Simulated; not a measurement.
# Hg2Ce2Cs2Se6, PBE +U: a self-consistent calculation at fixed positions

Program: an electronic-structure code (development build), plane waves with its own PAW datasets. The cell is a slab in vacuum. It was generated, and needn't be a real material.

## Input

Lengths are in Å, energies in eV and positions fractional. Keys for the starting density, mixing and convergence are left out.

```yaml
crystal:
  lattice:
    - [4.293803, 0.0, 0.0]
    - [2.132372, 7.734011, 0.0]
    - [0.0, 0.0, 24.248295]
  atoms:
    - { symbol: Hg, position: [0.533538, 0.04335, 0.408958] }
    - { symbol: Hg, position: [0.548722, 0.892276, 0.176095] }
    - { symbol: Ce, position: [0.019388, 0.978968, 0.063459], spin: 1.0 }
    - { symbol: Ce, position: [0.041926, 0.967907, 0.28981], spin: -1.0 }
    - { symbol: Cs, position: [0.813965, 0.474767, 0.405666] }
    - { symbol: Cs, position: [0.304608, 0.467169, 0.182945] }
    - { symbol: Se, position: [0.390315, 0.244855, 0.050555] }
    - { symbol: Se, position: [0.684145, 0.717, 0.268784] }
    - { symbol: Se, position: [0.650849, 0.725336, 0.091925] }
    - { symbol: Se, position: [0.449547, 0.222118, 0.322258] }
    - { symbol: Se, position: [0.129455, 0.844978, 0.40766] }
    - { symbol: Se, position: [0.985128, 0.090386, 0.178138] }
kpoints:
  mp_grid: { grid: [4, 3, 1], shift: [0.5, 0.0, 0.0] }
magnetization:
  spin_polarized: true
scf:
  occupations: { method: gaussian, width: 0.0995 }
hamiltonian:
  pseudopotentials: { kind: paw }
  xc: pbe
  hubbard:
    sites: [{ species: Ce, l: f, u_eff: 4.4 }]
    projectors: all-electron-ortho-atomic
basis:
  ecutwfc: 420
```

## Result

- Free energy: -84944.6628 eV per cell, -7078.7219 eV per atom (its zero depends on the PAW datasets)
- Energy extrapolated to zero smearing: -84944.6501 eV per cell
- Valence electrons: 178
- k-points at the start of the run: 6
- Spin: collinear
- Total spin moment of the cell: about 0.1 μB

Electrons near each atom are the smooth valence density's integral over a sphere (radii in Å: Hg 1.40, Ce 1.40, Cs 1.40, Se 1.40). The spheres may overlap, only waves up to 11 Å⁻¹ are summed, and the values aren't ionic charges. The spin moments are the program's own, from other spheres that don't overlap.

| Atom | Electrons | Spin moment, μB |
|---|---|---|
| Hg 1 | 18.65 | -0.01 |
| Hg 2 | 18.80 | 0.00 |
| Ce 3 | 9.25 | 0.99 |
| Ce 4 | 9.30 | -0.98 |
| Cs 5 | 6.69 | 0.00 |
| Cs 6 | 6.71 | 0.00 |
| Se 7 | 14.93 | 0.04 |
| Se 8 | 15.09 | 0.01 |
| Se 9 | 15.14 | 0.00 |
| Se 10 | 15.10 | 0.00 |
| Se 11 | 15.02 | 0.00 |
| Se 12 | 15.17 | 0.00 |

Long-wave Fourier components of the smooth valence density, as its integral over the cell times exp(-iG·r), in electrons:

| h k l | d, Å | Re | Im |
|---|---|---|---|
| 0 0 1 | 24.248 | 9.78 | -124 |
| 0 0 2 | 12.124 | -17.3 | -4.58 |
| 0 0 3 | 8.083 | 3.80 | -43.9 |
| 0 1 0 | 7.734 | 56.2 | 11.2 |
| 0 1 1 | 7.368 | 9.44 | -40.1 |
| 0 1 -1 | 7.368 | -15.1 | 38.2 |
| 0 1 2 | 6.520 | 4.12 | -8.45 |
| 0 1 -2 | 6.520 | -12.9 | -12.4 |
| 0 0 4 | 6.062 | -26.7 | 3.73 |
| 0 1 3 | 5.588 | -7.73 | -36.3 |
| 0 1 -3 | 5.588 | -3.77 | -1.42 |
| 0 0 5 | 4.850 | 19.4 | -15.6 |
| 0 1 4 | 4.771 | -28.4 | 15.0 |
| 0 1 -4 | 4.771 | -1.28 | -19.7 |

This state isn't known to be the ground state. An open f shell has many self-consistent states, and a run often ends in a higher one.
